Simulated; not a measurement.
# RuAl, a composed functional: a self-consistent calculation at fixed positions

Program: an electronic-structure code (development build), plane waves with its own PAW datasets. The cell matches entry 1527371 of the Crystallography Open Database, at 0.978 times its volume per atom.

## Input

Lengths are in Å, energies in eV and positions fractional. Keys for the starting density, mixing and convergence are left out.

```yaml
crystal:
  lattice:
    - [2.96912, 0.0, 0.0]
    - [0.0, 2.96912, 0.0]
    - [0.0, 0.0, 2.96912]
  atoms:
    - { symbol: Ru, position: [0.5, 0.5, 0.5] }
    - { symbol: Al, position: [0.0, 0.0, 0.0] }
kpoints:
  mp_grid: { grid: [6, 6, 6], shift: [0.5, 0.5, 0.5] }
magnetization:
  spin_polarized: false
scf:
  occupations: { method: fermi_dirac }
  lower_state_search: "off"
hamiltonian:
  pseudopotentials: { kind: paw }
  xc:
    exchange: { pbe: { weight: 1.0, kappa: 0.573, mu: 0.2363 } }
    correlation: lda
basis:
  ecutwfc: 420
```

## Result

- Free energy: -6484.9295 eV per cell, -3242.4647 eV per atom (its zero depends on the PAW datasets)
- Energy extrapolated to zero smearing: -6484.9062 eV per cell
- Valence electrons: 19
- k-points at the start of the run: 10
- Spin: not polarised

Electrons near each atom are the smooth valence density's integral over a sphere (radii in Å: Ru 1.40, Al 1.40). The spheres may overlap, only waves up to 11 Å⁻¹ are summed, and the values aren't ionic charges.

| Atom | Electrons |
|---|---|
| Ru 1 | 15.49 |
| Al 2 | 2.74 |

Long-wave Fourier components of the smooth valence density, as its integral over the cell times exp(-iG·r), in electrons:

| h k l | d, Å | Re | Im |
|---|---|---|---|
| 0 0 1 | 2.969 | -9.11 | 0.00 |
| 0 1 0 | 2.969 | -9.11 | 0.00 |
| 1 0 0 | 2.969 | -9.11 | 0.00 |
| 0 1 1 | 2.099 | 6.18 | 0.00 |
| 0 1 -1 | 2.099 | 6.18 | 0.00 |
| 1 0 1 | 2.099 | 6.18 | 0.00 |
| 1 0 -1 | 2.099 | 6.18 | 0.00 |
| 1 1 0 | 2.099 | 6.18 | 0.00 |
| 1 -1 0 | 2.099 | 6.18 | 0.00 |
| 1 1 1 | 1.714 | -4.50 | 0.00 |
| 1 1 -1 | 1.714 | -4.50 | 0.00 |
| 1 -1 1 | 1.714 | -4.50 | 0.00 |
| 1 -1 -1 | 1.714 | -4.50 | 0.00 |
| 0 0 2 | 1.485 | 2.82 | 0.00 |

This state isn't known to be the ground state.
